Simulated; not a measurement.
# Ga4Se8Cd2, PBE: a self-consistent calculation at fixed positions

Program: an electronic-structure code (development build), plane waves with its own PAW datasets. The cell is disordered. It was generated, and needn't be a real material.

## Input

Lengths are in Å, energies in eV and positions fractional. Keys for the starting density, mixing and convergence are left out.

```yaml
crystal:
  lattice:
    - [7.386921, 1.37718, 1.682142]
    - [-0.13855, 6.840679, 0.129148]
    - [-1.208706, 1.76346, 5.790017]
  atoms:
    - { symbol: Ga, position: [0.797048, 0.034707, 0.038951] }
    - { symbol: Ga, position: [0.660722, 0.453636, 0.862106] }
    - { symbol: Se, position: [0.663993, 0.903799, 0.707724] }
    - { symbol: Se, position: [0.183581, 0.492525, 0.624042] }
    - { symbol: Se, position: [0.356447, 0.7413, 0.781611] }
    - { symbol: Se, position: [0.427699, 0.175323, 0.873115] }
    - { symbol: Se, position: [0.986551, 0.882566, 0.500007] }
    - { symbol: Se, position: [0.624392, 0.687031, 0.164822] }
    - { symbol: Se, position: [0.389134, 0.962277, 0.328952] }
    - { symbol: Se, position: [0.613441, 0.247907, 0.323652] }
    - { symbol: Ga, position: [0.868282, 0.428741, 0.480873] }
    - { symbol: Ga, position: [0.108846, 0.090366, 0.758903] }
    - { symbol: Cd, position: [0.071121, 0.251394, 0.147038] }
    - { symbol: Cd, position: [0.09435, 0.694532, 0.14394] }
kpoints:
  mp_grid: { grid: [3, 3, 3], shift: [0.5, 0.0, 0.5] }
magnetization:
  spin_polarized: false
scf:
  occupations: { method: fermi_dirac }
  lower_state_search: "off"
hamiltonian:
  pseudopotentials: { kind: paw }
  xc: pbe
basis:
  ecutwfc: 420
```

## Result

- Free energy: -75391.1674 eV per cell, -5385.0834 eV per atom (its zero depends on the PAW datasets)
- Energy extrapolated to zero smearing: -75391.0443 eV per cell
- Valence electrons: 220
- k-points at the start of the run: 14
- Spin: not polarised

Electrons near each atom are the smooth valence density's integral over a sphere (radii in Å: Ga 1.40, Se 1.40, Cd 1.40). The spheres may overlap, only waves up to 11 Å⁻¹ are summed, and the values aren't ionic charges.

| Atom | Electrons |
|---|---|
| Ga 1 | 11.83 |
| Ga 2 | 11.79 |
| Se 3 | 14.84 |
| Se 4 | 14.86 |
| Se 5 | 14.92 |
| Se 6 | 14.90 |
| Se 7 | 14.90 |
| Se 8 | 14.87 |
| Se 9 | 14.79 |
| Se 10 | 14.81 |
| Ga 11 | 11.78 |
| Ga 12 | 11.82 |
| Cd 13 | 18.66 |
| Cd 14 | 18.66 |

Long-wave Fourier components of the smooth valence density, as its integral over the cell times exp(-iG·r), in electrons:

| h k l | d, Å | Re | Im |
|---|---|---|---|
| 1 0 0 | 7.595 | 4.14 | -2.49 |
| 0 1 0 | 6.438 | 15.8 | 2.68 |
| 0 0 1 | 5.872 | 8.29 | -1.62 |
| 1 1 0 | 5.321 | -2.79 | -2.54 |
| 0 1 1 | 5.184 | -1.89 | -3.81 |
| 1 0 1 | 4.689 | -0.07 | -12.7 |
| 1 0 -1 | 4.603 | -21.3 | 14.7 |
| 1 1 1 | 4.586 | -2.97 | -3.94 |
| 1 -1 0 | 4.584 | -13.9 | 2.66 |
| 1 -1 -1 | 4.031 | 28.8 | -5.16 |
| 0 1 -1 | 3.806 | 5.62 | -7.24 |
| 2 0 0 | 3.798 | 10.7 | -37.9 |
| 1 1 -1 | 3.512 | 6.71 | -7.32 |
| 2 1 0 | 3.510 | 10.6 | 15.6 |

This state isn't known to be the ground state.
